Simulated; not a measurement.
# Au4Ba2P8, PBE: a self-consistent calculation at fixed positions

Program: an electronic-structure code (development build), plane waves with its own PAW datasets. The cell is strained, with displaced atoms. It was generated, and needn't be a real material.

## Input

Lengths are in Å, energies in eV and positions fractional. Keys for the starting density, mixing and convergence are left out.

```yaml
crystal:
  lattice:
    - [-3.200506, 4.579842, -0.216749]
    - [3.689141, -0.174826, 11.336864]
    - [3.122655, 4.522623, 0.098044]
  atoms:
    - { symbol: Au, position: [0.281667, 0.568054, 0.96179] }
    - { symbol: Au, position: [0.959495, 0.924736, 0.271427] }
    - { symbol: Au, position: [0.714547, 0.419757, 0.031585] }
    - { symbol: Au, position: [0.039605, 0.077429, 0.709346] }
    - { symbol: Ba, position: [0.119505, 0.25685, 0.123772] }
    - { symbol: Ba, position: [0.875542, 0.743946, 0.871924] }
    - { symbol: P, position: [0.140296, 0.593523, 0.391832] }
    - { symbol: P, position: [0.465149, 0.592916, 0.530246] }
    - { symbol: P, position: [0.50681, 0.90004, 0.468259] }
    - { symbol: P, position: [0.394072, 0.907559, 0.124127] }
    - { symbol: P, position: [0.856082, 0.401808, 0.620922] }
    - { symbol: P, position: [0.540403, 0.40478, 0.499093] }
    - { symbol: P, position: [0.4663, 0.079363, 0.540482] }
    - { symbol: P, position: [0.595154, 0.095373, 0.891389] }
kpoints:
  mp_grid: { grid: [4, 2, 4], shift: [0.5, 0.5, 0.0] }
magnetization:
  spin_polarized: false
scf:
  occupations: { method: fermi_dirac }
  lower_state_search: "off"
hamiltonian:
  pseudopotentials: { kind: paw }
  xc: pbe
basis:
  ecutwfc: 420
```

## Result

- Free energy: -70547.8713 eV per cell, -5039.1337 eV per atom (its zero depends on the PAW datasets)
- Energy extrapolated to zero smearing: -70547.8615 eV per cell
- Valence electrons: 136
- k-points at the start of the run: 16
- Spin: not polarised

Electrons near each atom are the smooth valence density's integral over a sphere (radii in Å: Au 1.40, Ba 1.40, P 1.39). The spheres may overlap, only waves up to 11 Å⁻¹ are summed, and the values aren't ionic charges.

| Atom | Electrons |
|---|---|
| Au 1 | 18.16 |
| Au 2 | 18.02 |
| Au 3 | 18.11 |
| Au 4 | 18.03 |
| Ba 5 | 7.33 |
| Ba 6 | 7.32 |
| P 7 | 4.80 |
| P 8 | 4.96 |
| P 9 | 4.83 |
| P 10 | 4.87 |
| P 11 | 5.08 |
| P 12 | 4.81 |
| P 13 | 4.81 |
| P 14 | 4.72 |

Long-wave Fourier components of the smooth valence density, as its integral over the cell times exp(-iG·r), in electrons:

| h k l | d, Å | Re | Im |
|---|---|---|---|
| 0 1 0 | 11.137 | -0.73 | -1.21 |
| 0 2 0 | 5.568 | 35.8 | 1.80 |
| 1 -1 0 | 5.191 | 17.1 | 0.14 |
| 0 1 1 | 5.083 | -16.9 | -2.69 |
| 1 0 0 | 4.978 | 18.2 | -0.47 |
| 0 0 1 | 4.941 | 19.8 | 1.17 |
| 1 0 1 | 4.550 | 2.11 | 0.05 |
| 1 -2 0 | 4.472 | 31.6 | -1.35 |
| 0 2 1 | 4.361 | 32.8 | 2.81 |
| 1 -1 1 | 4.249 | -12.9 | -0.14 |
| 1 1 1 | 4.176 | 15.5 | 2.64 |
| 0 1 -1 | 4.105 | -30.8 | 0.85 |
| 1 1 0 | 4.092 | 29.9 | -0.16 |
| 0 3 0 | 3.712 | 0.61 | -0.63 |

This state isn't known to be the ground state.
